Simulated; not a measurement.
# Rb2SbCl6, r2SCANh: a self-consistent calculation at fixed positions

Program: an electronic-structure code (development build), plane waves with its own PAW datasets. The cell is a known structure type with other elements put in, at an estimated volume. It was generated, and needn't be a real material. It carries a charge of -1 e.

## Input

Lengths are in Å, energies in eV and positions fractional. Keys for the starting density, mixing and convergence are left out.

```yaml
crystal:
  lattice:
    - [0.0, 5.039378, 5.039378]
    - [5.039378, 0.0, 5.039378]
    - [5.039378, 5.039378, 0.0]
  atoms:
    - { symbol: Rb, position: [0.25, 0.25, 0.25] }
    - { symbol: Rb, position: [0.75, 0.75, 0.75] }
    - { symbol: Sb, position: [0.0, 0.0, 0.0] }
    - { symbol: Cl, position: [0.757, 0.243, 0.243] }
    - { symbol: Cl, position: [0.243, 0.757, 0.243] }
    - { symbol: Cl, position: [0.243, 0.757, 0.757] }
    - { symbol: Cl, position: [0.757, 0.243, 0.757] }
    - { symbol: Cl, position: [0.243, 0.243, 0.757] }
    - { symbol: Cl, position: [0.757, 0.757, 0.243] }
kpoints:
  mp_grid: { grid: [2, 2, 2], shift: [0, 0, 0] }
magnetization:
  spin_polarized: false
scf:
  occupations: { method: methfessel_paxton, width: 0.0218 }
hamiltonian:
  pseudopotentials: { kind: paw }
  xc: r2scanh
total_charge: -1
basis:
  ecutwfc: 500
```

## Result

The hybrid ran on the mesh above. Its free energy and density were then corrected to a 3×3×3 mesh, by adding the change that an r2SCAN run showed between the two meshes.

- Free energy: -19564.6184 eV per cell, -2173.8465 eV per atom (its zero depends on the PAW datasets)
- Valence electrons: 76
- k-points at the start of the run: 3
- Spin: not polarised

Electrons near each atom are the smooth valence density's integral over a sphere (radii in Å: Rb 1.40, Sb 1.40, Cl 1.28). The spheres may overlap, only waves up to 11 Å⁻¹ are summed, and the values aren't ionic charges.

| Atom | Electrons |
|---|---|
| Rb 1 | 7.45 |
| Rb 2 | 7.45 |
| Sb 3 | 13.27 |
| Cl 4 | 6.32 |
| Cl 5 | 6.32 |
| Cl 6 | 6.32 |
| Cl 7 | 6.32 |
| Cl 8 | 6.32 |
| Cl 9 | 6.32 |

Long-wave Fourier components of the smooth valence density, as the integral over the cell of the density times exp(-iG·r), in electrons:

| h k l | d, Å | Re | Im |
|---|---|---|---|
| 0 0 1 | 5.819 | 14.0 | 0.00 |
| 0 1 0 | 5.819 | 14.0 | 0.00 |
| 1 0 0 | 5.819 | 14.0 | 0.00 |
| 1 1 1 | 5.819 | 14.0 | 0.00 |
| 0 1 1 | 5.039 | 10.2 | 0.00 |
| 1 0 1 | 5.039 | 10.2 | 0.00 |
| 1 1 0 | 5.039 | 10.2 | 0.00 |
| 0 1 -1 | 3.563 | 11.3 | 0.00 |
| 1 0 -1 | 3.563 | 11.3 | 0.00 |
| 1 1 2 | 3.563 | 11.3 | 0.00 |
| 1 2 1 | 3.563 | 11.3 | 0.00 |
| 1 -1 0 | 3.563 | 11.3 | 0.00 |
| 2 1 1 | 3.563 | 11.3 | 0.00 |
| 0 1 2 | 3.039 | 8.56 | 0.00 |

This state isn't known to be the ground state.
